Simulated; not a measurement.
# Se4HgIn2, a composed functional: a self-consistent calculation at fixed positions

Program: an electronic-structure code (development build), plane waves with its own PAW datasets. The cell is a crystal's, with a point defect. It was generated, and needn't be a real material.

## Input

Lengths are in Å, energies in eV and positions fractional. Keys for the starting density, mixing and convergence are left out.

```yaml
crystal:
  lattice:
    - [-0.007298, 5.821154, 0.002957]
    - [5.788534, -0.007298, 0.030677]
    - [2.859217, 2.903901, -6.016682]
  atoms:
    - { symbol: Se, position: [0.390386, 0.422842, 0.714834] }
    - { symbol: Se, position: [0.627185, 0.100507, 0.248083] }
    - { symbol: Se, position: [0.890835, 0.867829, 0.722747] }
    - { symbol: Hg, position: [0.145846, 0.639397, 0.284741] }
    - { symbol: Se, position: [0.003747, 0.019833, 0.98963] }
    - { symbol: In, position: [0.718795, 0.259015, 0.526746] }
    - { symbol: In, position: [0.510846, 0.503397, 0.99986] }
kpoints:
  mp_grid: { grid: [4, 4, 3], shift: [0.0, 0.5, 0.0] }
magnetization:
  spin_polarized: false
scf:
  occupations: { method: gaussian, width: 0.1508 }
  lower_state_search: "off"
hamiltonian:
  pseudopotentials: { kind: paw }
  xc: { exchange: r2scan, correlation: pbesol }
basis:
  ecutwfc: 500
```

## Result

- Free energy: -47019.5662 eV per cell, -6717.0809 eV per atom (its zero depends on the PAW datasets)
- Energy extrapolated to zero smearing: -47019.5479 eV per cell
- Valence electrons: 110
- k-points at the start of the run: 24
- Spin: not polarised

Electrons near each atom are the smooth valence density's integral over a sphere (radii in Å: Se 1.40, Hg 1.40, In 1.40). The spheres may overlap, only waves up to 11 Å⁻¹ are summed, and the values aren't ionic charges.

| Atom | Electrons |
|---|---|
| Se 1 | 15.16 |
| Se 2 | 15.02 |
| Se 3 | 15.05 |
| Hg 4 | 18.58 |
| Se 5 | 14.91 |
| In 6 | 11.56 |
| In 7 | 11.50 |

Long-wave Fourier components of the smooth valence density, as the integral over the cell of the density times exp(-iG·r), in electrons:

| h k l | d, Å | Re | Im |
|---|---|---|---|
| 0 0 1 | 6.033 | 5.13 | -0.54 |
| 1 0 0 | 5.245 | 2.00 | 7.19 |
| 1 0 1 | 5.241 | -1.46 | -5.95 |
| 0 1 0 | 5.240 | 0.05 | -3.31 |
| 0 1 1 | 5.198 | 9.89 | 2.95 |
| 1 -1 0 | 4.110 | 10.3 | 2.09 |
| 1 1 1 | 4.099 | 13.8 | -5.38 |
| 1 -1 1 | 3.407 | 28.3 | 49.6 |
| 1 1 0 | 3.404 | 34.6 | 46.3 |
| 1 -1 -1 | 3.386 | 23.9 | -44.4 |
| 1 1 2 | 3.378 | 25.4 | -48.1 |
| 0 1 -1 | 3.319 | 5.07 | 6.56 |
| 1 0 -1 | 3.311 | 7.01 | -5.49 |
| 1 0 2 | 3.308 | 8.61 | 15.5 |

This state isn't known to be the ground state.
